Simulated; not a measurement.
# YbNi2Ge2, r2SCAN with spin-orbit coupling: a self-consistent calculation at fixed positions

Program: an electronic-structure code (development build), plane waves with its own PAW datasets. The cell is a crystal's, with a point defect. It was generated, and needn't be a real material.

## Input

Lengths are in Å, energies in eV and positions fractional. Keys for the starting density, mixing and convergence are left out.

```yaml
crystal:
  lattice:
    - [-0.032815, 4.115589, -0.018115]
    - [4.16642, -0.032815, -0.096]
    - [2.183569, 2.06342, -4.910563]
  atoms:
    - { symbol: Yb, position: [0.998945, 0.994241, 0.998321], spin: 1, spin_axis: [0.37931, 0.35844, -0.85302] }
    - { symbol: Ni, position: [0.756646, 0.267955, 0.501223], spin: 2, spin_axis: [0.37931, 0.35844, -0.85302] }
    - { symbol: Ge, position: [0.232259, 0.754609, 0.499175] }
    - { symbol: Ni, position: [0.378966, 0.370554, 0.251765], spin: 2, spin_axis: [0.37931, 0.35844, -0.85302] }
    - { symbol: Ge, position: [0.621827, 0.619221, 0.764927] }
kpoints:
  mp_grid: { grid: [5, 5, 4], shift: [0.0, 0.5, 0.5] }
magnetization:
  noncollinear: true
  spin_orbit: true
scf:
  occupations: { method: fermi_dirac, width: 0.0249 }
hamiltonian:
  pseudopotentials: { kind: paw_fr }
  xc: r2scan
basis:
  ecutwfc: 500
```

## Result

- Free energy: -34071.5261 eV per cell, -6814.3052 eV per atom (its zero depends on the PAW datasets)
- Energy extrapolated to zero smearing: -34071.5195 eV per cell
- Valence electrons: 88
- k-points at the start of the run: 100
- Spin: spinor wavefunctions, with every site's spin moment under 0.01 μB

Electrons near each atom are the smooth valence density's integral over a sphere (radii in Å: Yb 1.40, Ni 1.38, Ge 1.40). The spheres may overlap, only waves up to 11 Å⁻¹ are summed, and the values aren't ionic charges.

| Atom | Electrons |
|---|---|
| Yb 1 | 22.05 |
| Ni 2 | 17.72 |
| Ge 3 | 13.22 |
| Ni 4 | 17.86 |
| Ge 5 | 13.31 |

Long-wave Fourier components of the smooth valence density, as the integral over the cell of the density times exp(-iG·r), in electrons:

| h k l | d, Å | Re | Im |
|---|---|---|---|
| 0 0 1 | 4.849 | -6.75 | -3.98 |
| 0 1 1 | 3.892 | 1.09 | 8.14 |
| 1 0 1 | 3.801 | -2.05 | 0.02 |
| 1 0 0 | 3.775 | 1.53 | 1.50 |
| 0 1 0 | 3.761 | -1.24 | -6.91 |
| 1 -1 0 | 2.950 | 16.3 | -3.68 |
| 1 1 1 | 2.903 | 16.2 | 1.74 |
| 0 1 2 | 2.614 | 27.7 | -0.95 |
| 1 0 2 | 2.554 | 30.9 | 5.46 |
| 1 -1 -1 | 2.551 | 37.1 | 5.32 |
| 1 1 2 | 2.535 | 36.5 | -4.16 |
| 1 0 -1 | 2.531 | 27.4 | -5.93 |
| 0 1 -1 | 2.497 | 29.8 | 2.48 |
| 1 -1 1 | 2.491 | 35.4 | -1.94 |

This state isn't known to be the ground state.
